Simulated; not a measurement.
# F12Ag2Pd2, PBE: a self-consistent calculation at fixed positions

Program: an electronic-structure code (development build), plane waves with its own PAW datasets. The cell is strained, with displaced atoms. It was generated, and needn't be a real material.

## Input

Lengths are in Å, energies in eV and positions fractional. Keys for the starting density, mixing and convergence are left out.

```yaml
crystal:
  lattice:
    - [2.43303, 4.397558, -0.011495]
    - [-5.065348, -0.001217, 0.005041]
    - [-2.295241, -1.307576, 9.72449]
  atoms:
    - { symbol: F, position: [0.376789, 0.931488, 0.126778] }
    - { symbol: F, position: [0.654806, 0.052738, 0.87205] }
    - { symbol: F, position: [0.038326, 0.513137, 0.354716] }
    - { symbol: F, position: [0.945459, 0.525519, 0.6382] }
    - { symbol: Ag, position: [0.480705, 0.458064, 0.499383] }
    - { symbol: F, position: [0.740821, 0.903319, 0.364591] }
    - { symbol: F, position: [0.254549, 0.128414, 0.641306] }
    - { symbol: Ag, position: [0.989516, 0.978875, 0.007113] }
    - { symbol: F, position: [0.3952, 0.146397, 0.364979] }
    - { symbol: F, position: [0.569329, 0.834538, 0.64046] }
    - { symbol: F, position: [0.982472, 0.273543, 0.131191] }
    - { symbol: F, position: [0.008112, 0.737647, 0.867216] }
    - { symbol: F, position: [0.646146, 0.558283, 0.128944] }
    - { symbol: F, position: [0.35658, 0.458228, 0.870444] }
    - { symbol: Pd, position: [0.67815, 0.210778, 0.261875] }
    - { symbol: Pd, position: [0.303055, 0.795694, 0.740439] }
kpoints:
  mp_grid: { grid: [4, 4, 2], shift: [0.0, 0.0, 0.5] }
magnetization:
  spin_polarized: false
scf:
  occupations: { method: fermi_dirac }
  lower_state_search: "off"
hamiltonian:
  pseudopotentials: { kind: paw }
  xc: pbe
total_charge: -2
basis:
  ecutwfc: 420
```

## Result

- Free energy: -38801.6039 eV per cell, -2425.1002 eV per atom (its zero depends on the PAW datasets)
- Energy extrapolated to zero smearing: -38801.5755 eV per cell
- Valence electrons: 160
- k-points at the start of the run: 16
- Spin: not polarised

Electrons near each atom are the smooth valence density's integral over a sphere (radii in Å: F 0.96, Ag 1.40, Pd 1.40). The spheres may overlap, only waves up to 11 Å⁻¹ are summed, and the values aren't ionic charges.

| Atom | Electrons |
|---|---|
| F 1 | 6.69 |
| F 2 | 6.71 |
| F 3 | 6.70 |
| F 4 | 6.73 |
| Ag 5 | 18.14 |
| F 6 | 6.80 |
| F 7 | 6.81 |
| Ag 8 | 18.14 |
| F 9 | 6.80 |
| F 10 | 6.80 |
| F 11 | 6.67 |
| F 12 | 6.70 |
| F 13 | 6.69 |
| F 14 | 6.67 |
| Pd 15 | 18.33 |
| Pd 16 | 18.38 |

Long-wave Fourier components of the smooth valence density, as its integral over the cell times exp(-iG·r), in electrons:

| h k l | d, Å | Re | Im |
|---|---|---|---|
| 0 0 1 | 9.720 | -0.32 | -0.63 |
| 0 0 2 | 4.860 | -6.43 | -0.85 |
| 0 1 0 | 4.388 | 9.94 | 0.12 |
| 1 0 0 | 4.357 | -13.0 | -0.82 |
| 1 -1 -1 | 4.282 | 5.32 | 2.39 |
| 0 1 1 | 4.227 | -6.44 | 5.97 |
| 1 0 -1 | 4.193 | -0.38 | 3.05 |
| 1 -1 0 | 4.192 | -4.80 | -4.56 |
| 0 1 -1 | 3.805 | 54.3 | 6.46 |
| 1 0 1 | 3.789 | 53.7 | 4.23 |
| 1 -1 -2 | 3.693 | 56.2 | 0.22 |
| 1 -1 1 | 3.526 | -0.05 | 4.31 |
| 0 1 2 | 3.510 | -3.57 | -1.48 |
| 1 0 -2 | 3.487 | 12.3 | 0.49 |

This state isn't known to be the ground state.
